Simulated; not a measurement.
# BGa3, PBE0: a self-consistent calculation at fixed positions

Program: an electronic-structure code (development build), plane waves with its own PAW datasets. The cell is a known structure type with other elements put in, then strained and with its atoms displaced. It was generated, and needn't be a real material.

## Input

Lengths are in Å, energies in eV and positions fractional. Keys for the starting density, mixing and convergence are left out.

```yaml
crystal:
  lattice:
    - [0.059528, 3.532549, 0.105935]
    - [3.512273, 0.059528, -9.7e-05]
    - [1.786012, 1.673408, -4.218764]
  atoms:
    - { symbol: B, position: [0.966188, 0.946848, 0.976027] }
    - { symbol: Ga, position: [0.47845, 0.472517, 0.031922] }
    - { symbol: Ga, position: [0.22739, 0.760615, 0.519189] }
    - { symbol: Ga, position: [0.730129, 0.260817, 0.496233] }
kpoints:
  mp_grid: { grid: [3, 3, 3], shift: [0, 0, 0] }
magnetization:
  spin_polarized: false
scf:
  occupations: { method: fermi_dirac, width: 0.0827 }
hamiltonian:
  pseudopotentials: { kind: paw }
  xc: pbe0
basis:
  ecutwfc: 420
```

## Result

The hybrid ran on the mesh above. Its free energy and density were then corrected to a 5×6×4 mesh, by adding the change that a PBE run showed between the two meshes.

- Free energy: -11502.8689 eV per cell, -2875.7172 eV per atom (its zero depends on the PAW datasets)
- Valence electrons: 42
- k-points at the start of the run: 14
- Spin: not polarised

Electrons near each atom are the smooth valence density's integral over a sphere (radii in Å: B 1.15, Ga 1.40). The spheres may overlap, only waves up to 11 Å⁻¹ are summed, and the values aren't ionic charges.

| Atom | Electrons |
|---|---|
| B 1 | 2.44 |
| Ga 2 | 12.18 |
| Ga 3 | 12.35 |
| Ga 4 | 12.34 |

Long-wave Fourier components of the smooth valence density, as its integral over the cell times exp(-iG·r), in electrons:

| h k l | d, Å | Re | Im |
|---|---|---|---|
| 0 0 1 | 4.266 | -8.74 | -0.80 |
| 1 0 0 | 3.329 | -7.81 | -0.94 |
| 0 1 1 | 3.248 | -9.47 | 1.12 |
| 0 1 0 | 3.245 | -7.89 | -1.12 |
| 1 0 1 | 3.194 | -6.78 | 1.25 |
| 1 1 1 | 2.531 | -7.55 | 1.17 |
| 1 -1 0 | 2.447 | -6.85 | -3.61 |
| 1 0 -1 | 2.280 | -7.74 | -2.70 |
| 1 1 0 | 2.217 | 22.6 | 3.57 |
| 0 1 2 | 2.212 | -4.69 | 1.74 |
| 0 1 -1 | 2.208 | -5.28 | -2.62 |
| 1 -1 -1 | 2.162 | 21.9 | 4.66 |
| 1 0 2 | 2.153 | -8.59 | 2.14 |
| 1 1 2 | 2.139 | 22.0 | -0.75 |

This state isn't known to be the ground state.
